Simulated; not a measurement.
# Ni4Nb4Se8, r2SCAN: a self-consistent calculation at fixed positions

Program: an electronic-structure code (development build), plane waves with its own PAW datasets. The cell is a known structure type with other elements put in, at an estimated volume. It was generated, and needn't be a real material.

## Input

Lengths are in Å, energies in eV and positions fractional. Keys for the starting density, mixing and convergence are left out.

```yaml
crystal:
  lattice:
    - [5.82245, 0.0, 0.0]
    - [0.0, 3.599919, 0.0]
    - [0.0, 0.0, 13.077127]
  atoms:
    - { symbol: Ni, position: [0.02032, 0.25, 0.41459] }
    - { symbol: Ni, position: [0.47968, 0.75, 0.91459] }
    - { symbol: Ni, position: [0.52032, 0.25, 0.08541] }
    - { symbol: Ni, position: [0.97968, 0.75, 0.58541] }
    - { symbol: Nb, position: [0.0151, 0.25, 0.17038] }
    - { symbol: Nb, position: [0.4849, 0.75, 0.67038] }
    - { symbol: Nb, position: [0.5151, 0.25, 0.32962] }
    - { symbol: Nb, position: [0.9849, 0.75, 0.82962] }
    - { symbol: Se, position: [0.19015, 0.25, 0.96408] }
    - { symbol: Se, position: [0.30985, 0.75, 0.46408] }
    - { symbol: Se, position: [0.69015, 0.25, 0.53592] }
    - { symbol: Se, position: [0.80985, 0.75, 0.03592] }
    - { symbol: Se, position: [0.13828, 0.25, 0.69096] }
    - { symbol: Se, position: [0.36172, 0.75, 0.19096] }
    - { symbol: Se, position: [0.63828, 0.25, 0.80904] }
    - { symbol: Se, position: [0.86172, 0.75, 0.30904] }
kpoints:
  mp_grid: { grid: [3, 5, 2], shift: [0.5, 0.5, 0.0] }
magnetization:
  spin_polarized: false
scf:
  occupations: { method: fermi_dirac }
  lower_state_search: "off"
hamiltonian:
  pseudopotentials: { kind: paw }
  xc: r2scan
basis:
  ecutwfc: 500
```

## Result

- Free energy: -85467.2029 eV per cell, -5341.7002 eV per atom (its zero depends on the PAW datasets)
- Energy extrapolated to zero smearing: -85466.9720 eV per cell
- Valence electrons: 252
- k-points at the start of the run: 12
- Spin: not polarised

Electrons near each atom are the smooth valence density's integral over a sphere (radii in Å: Ni 1.38, Nb 1.40, Se 1.40). The spheres may overlap, only waves up to 11 Å⁻¹ are summed, and the values aren't ionic charges.

| Atom | Electrons |
|---|---|
| Ni 1 | 17.64 |
| Ni 2 | 17.64 |
| Ni 3 | 17.64 |
| Ni 4 | 17.64 |
| Nb 5 | 11.18 |
| Nb 6 | 11.18 |
| Nb 7 | 11.18 |
| Nb 8 | 11.18 |
| Se 9 | 15.20 |
| Se 10 | 15.20 |
| Se 11 | 15.20 |
| Se 12 | 15.20 |
| Se 13 | 15.30 |
| Se 14 | 15.30 |
| Se 15 | 15.30 |
| Se 16 | 15.30 |

Long-wave Fourier components of the smooth valence density, as its integral over the cell times exp(-iG·r), in electrons:

| h k l | d, Å | Re | Im |
|---|---|---|---|
| 0 0 2 | 6.539 | 17.7 | 0.00 |
| 1 0 1 | 5.319 | -29.2 | 0.00 |
| 1 0 -1 | 5.319 | -29.2 | 0.00 |
| 1 0 2 | 4.348 | -1.56 | 0.00 |
| 1 0 -2 | 4.348 | 1.56 | 0.00 |
| 1 0 3 | 3.490 | 12.4 | 0.00 |
| 1 0 -3 | 3.490 | 12.4 | 0.00 |
| 0 1 1 | 3.471 | -2.34 | 0.00 |
| 0 1 -1 | 3.471 | 2.34 | 0.00 |
| 0 0 4 | 3.269 | -10.7 | 0.00 |
| 1 1 1 | 2.981 | -22.5 | 0.00 |
| 1 1 -1 | 2.981 | -22.5 | 0.00 |
| 1 -1 1 | 2.981 | 22.5 | 0.00 |
| 1 -1 -1 | 2.981 | 22.5 | 0.00 |

This state isn't known to be the ground state.
